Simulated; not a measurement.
# YbOs2Si2, a composed functional: a self-consistent calculation at fixed positions

Program: an electronic-structure code (development build), plane waves with its own PAW datasets. The cell is strained, with displaced atoms. It was generated, and needn't be a real material.

## Input

Lengths are in Å, energies in eV and positions fractional. Keys for the starting density, mixing and convergence are left out.

```yaml
crystal:
  lattice:
    - [0.015311, 4.253207, 0.020459]
    - [4.236121, 0.015311, -0.033633]
    - [2.165011, 2.110356, -4.949287]
  atoms:
    - { symbol: Yb, position: [0.994018, 0.992545, 0.019855] }
    - { symbol: Os, position: [0.769198, 0.245363, 0.51147] }
    - { symbol: Os, position: [0.214552, 0.734676, 0.500029] }
    - { symbol: Si, position: [0.388784, 0.341851, 0.255963] }
    - { symbol: Si, position: [0.627166, 0.639225, 0.758113] }
kpoints:
  mp_grid: { grid: [3, 3, 2], shift: [0, 0, 0] }
magnetization:
  spin_polarized: false
scf:
  occupations: { method: gaussian, width: 0.0116 }
hamiltonian:
  pseudopotentials: { kind: paw }
  xc:
    exchange: pbe
    correlation: pbe
    exx: { coeff: 0.162, omega: 0.243 }
basis:
  ecutwfc: 420
```

## Result

The hybrid ran on the mesh above. Its free energy and density were then corrected to a 5×5×4 mesh, by adding the change that a PBE run showed between the two meshes.

- Free energy: -37839.5507 eV per cell, -7567.9101 eV per atom (its zero depends on the PAW datasets)
- Valence electrons: 64
- k-points at the start of the run: 10
- Spin: not polarised

Electrons near each atom are the smooth valence density's integral over a sphere (radii in Å: Yb 1.40, Os 1.40, Si 1.40). The spheres may overlap, only waves up to 11 Å⁻¹ are summed, and the values aren't ionic charges.

| Atom | Electrons |
|---|---|
| Yb 1 | 22.06 |
| Os 2 | 14.99 |
| Os 3 | 15.00 |
| Si 4 | 3.86 |
| Si 5 | 3.89 |

Long-wave Fourier components of the smooth valence density, as its integral over the cell times exp(-iG·r), in electrons:

| h k l | d, Å | Re | Im |
|---|---|---|---|
| 0 0 1 | 4.942 | -5.50 | -1.61 |
| 1 0 0 | 3.921 | 19.9 | 1.05 |
| 0 1 1 | 3.916 | 17.3 | -1.48 |
| 1 0 1 | 3.893 | 11.4 | -1.47 |
| 0 1 0 | 3.871 | 15.8 | 0.70 |
| 1 1 1 | 3.012 | 1.00 | -2.16 |
| 1 -1 0 | 2.990 | 0.58 | -0.20 |
| 0 1 2 | 2.621 | 14.0 | -3.05 |
| 1 0 -1 | 2.617 | 13.7 | 2.24 |
| 1 0 2 | 2.592 | 19.3 | -3.35 |
| 0 1 -1 | 2.581 | 15.7 | 2.64 |
| 1 -1 -1 | 2.579 | 30.1 | 2.09 |
| 1 1 2 | 2.577 | 29.5 | -1.84 |
| 1 1 0 | 2.567 | 29.3 | 2.94 |

This state isn't known to be the ground state.
